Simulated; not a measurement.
# Ir24Hf8, r2SCAN: a self-consistent calculation at fixed positions

Program: an electronic-structure code (development build), plane waves with its own PAW datasets. The cell is a slab in vacuum. It was generated, and needn't be a real material.

## Input

Lengths are in Å, energies in eV and positions fractional. Keys for the starting density, mixing and convergence are left out.

```yaml
crystal:
  lattice:
    - [8.453182, 0.0, 0.0]
    - [0.022341, -3.851137, 0.0]
    - [0.0, 0.0, 23.693683]
  atoms:
    - { symbol: Ir, position: [0.304205, 0.512969, 0.05454], spin: 1.0 }
    - { symbol: Ir, position: [0.70805, 0.51904, 0.12915], spin: 1.0 }
    - { symbol: Ir, position: [0.092316, 0.531946, 0.202594], spin: 1.0 }
    - { symbol: Ir, position: [0.484225, 0.547885, 0.278921], spin: 1.0 }
    - { symbol: Ir, position: [0.895318, 0.560649, 0.353484], spin: 1.0 }
    - { symbol: Ir, position: [0.282023, 0.589436, 0.428412], spin: 1.0 }
    - { symbol: Ir, position: [0.684071, 0.595476, 0.499102], spin: 1.0 }
    - { symbol: Ir, position: [0.071177, 0.594958, 0.576689], spin: 1.0 }
    - { symbol: Ir, position: [0.594967, 0.497214, 0.017573], spin: 1.0 }
    - { symbol: Ir, position: [0.9942, 0.496532, 0.089458], spin: 1.0 }
    - { symbol: Ir, position: [0.398567, 0.53498, 0.168942], spin: 1.0 }
    - { symbol: Ir, position: [0.796515, 0.558005, 0.240727], spin: 1.0 }
    - { symbol: Ir, position: [0.195141, 0.535045, 0.31407], spin: 1.0 }
    - { symbol: Ir, position: [0.577227, 0.567347, 0.389438], spin: 1.0 }
    - { symbol: Ir, position: [0.983061, 0.57859, 0.463927], spin: 1.0 }
    - { symbol: Ir, position: [0.379653, 0.602834, 0.538791], spin: 1.0 }
    - { symbol: Ir, position: [0.796307, 0.025266, 0.052615], spin: 1.0 }
    - { symbol: Ir, position: [0.205329, 0.016547, 0.12944], spin: 1.0 }
    - { symbol: Ir, position: [0.595346, 0.026442, 0.205314], spin: 1.0 }
    - { symbol: Ir, position: [0.982513, 0.061385, 0.275104], spin: 1.0 }
    - { symbol: Ir, position: [0.386942, 0.069275, 0.351306], spin: 1.0 }
    - { symbol: Ir, position: [0.781538, 0.088085, 0.422745], spin: 1.0 }
    - { symbol: Ir, position: [0.1857, 0.086074, 0.499873], spin: 1.0 }
    - { symbol: Ir, position: [0.58775, 0.1123, 0.571921], spin: 1.0 }
    - { symbol: Hf, position: [0.101038, 0.013674, 0.019344] }
    - { symbol: Hf, position: [0.492958, 0.99306, 0.093951] }
    - { symbol: Hf, position: [0.891895, 0.031335, 0.167148] }
    - { symbol: Hf, position: [0.295472, 0.026278, 0.238333] }
    - { symbol: Hf, position: [0.68116, 0.043944, 0.315153] }
    - { symbol: Hf, position: [0.094406, 0.069508, 0.393557] }
    - { symbol: Hf, position: [0.488333, 0.071102, 0.46543] }
    - { symbol: Hf, position: [0.883727, 0.106094, 0.539709] }
kpoints:
  mp_grid: { grid: [2, 5, 1], shift: [0.5, 0.0, 0.0] }
magnetization:
  spin_polarized: true
scf:
  occupations: { method: fermi_dirac }
hamiltonian:
  pseudopotentials: { kind: paw }
  xc: r2scan
basis:
  ecutwfc: 500
```

## Result

- Free energy: -412644.0349 eV per cell, -12895.1261 eV per atom (its zero depends on the PAW datasets)
- Energy extrapolated to zero smearing: -412643.6770 eV per cell
- Valence electrons: 616
- k-points at the start of the run: 5
- Spin: collinear, with every site's spin moment under 0.01 μB

Electrons near each atom are the smooth valence density's integral over a sphere (radii in Å: Ir 1.40, Hf 1.40). The spheres may overlap, only waves up to 11 Å⁻¹ are summed, and the values aren't ionic charges.

| Atom | Electrons |
|---|---|
| Ir 1 | 16.24 |
| Ir 2 | 16.37 |
| Ir 3 | 16.37 |
| Ir 4 | 16.48 |
| Ir 5 | 16.31 |
| Ir 6 | 16.43 |
| Ir 7 | 16.34 |
| Ir 8 | 15.94 |
| Ir 9 | 15.91 |
| Ir 10 | 16.31 |
| Ir 11 | 16.43 |
| Ir 12 | 16.42 |
| Ir 13 | 16.35 |
| Ir 14 | 16.39 |
| Ir 15 | 16.38 |
| Ir 16 | 16.07 |
| Ir 17 | 16.14 |
| Ir 18 | 16.39 |
| Ir 19 | 16.41 |
| Ir 20 | 16.34 |
| Ir 21 | 16.45 |
| Ir 22 | 16.36 |
| Ir 23 | 16.30 |
| Ir 24 | 15.99 |
| Hf 25 | 24.05 |
| Hf 26 | 24.44 |
| Hf 27 | 24.57 |
| Hf 28 | 24.58 |
| Hf 29 | 24.52 |
| Hf 30 | 24.56 |
| Hf 31 | 24.55 |
| Hf 32 | 24.30 |

Long-wave Fourier components of the smooth valence density, as its integral over the cell times exp(-iG·r), in electrons:

| h k l | d, Å | Re | Im |
|---|---|---|---|
| 0 0 1 | 23.694 | -86.2 | -301 |
| 0 0 2 | 11.847 | 76.9 | -48.6 |
| 1 0 0 | 8.453 | 2.05 | -0.56 |
| 1 0 1 | 7.962 | -2.10 | -1.67 |
| 1 0 -1 | 7.962 | 3.61 | -13.0 |
| 0 0 3 | 7.898 | -51.0 | -43.3 |
| 1 0 2 | 6.881 | 10.4 | -5.98 |
| 1 0 -2 | 6.881 | 0.05 | 2.79 |
| 0 0 4 | 5.923 | 34.2 | -58.5 |
| 1 0 3 | 5.771 | -4.97 | -0.90 |
| 1 0 -3 | 5.771 | 10.2 | -11.9 |
| 1 0 4 | 4.851 | 8.14 | -3.58 |
| 1 0 -4 | 4.851 | -14.1 | -12.1 |
| 0 0 5 | 4.739 | 0.06 | -5.14 |

This state isn't known to be the ground state.
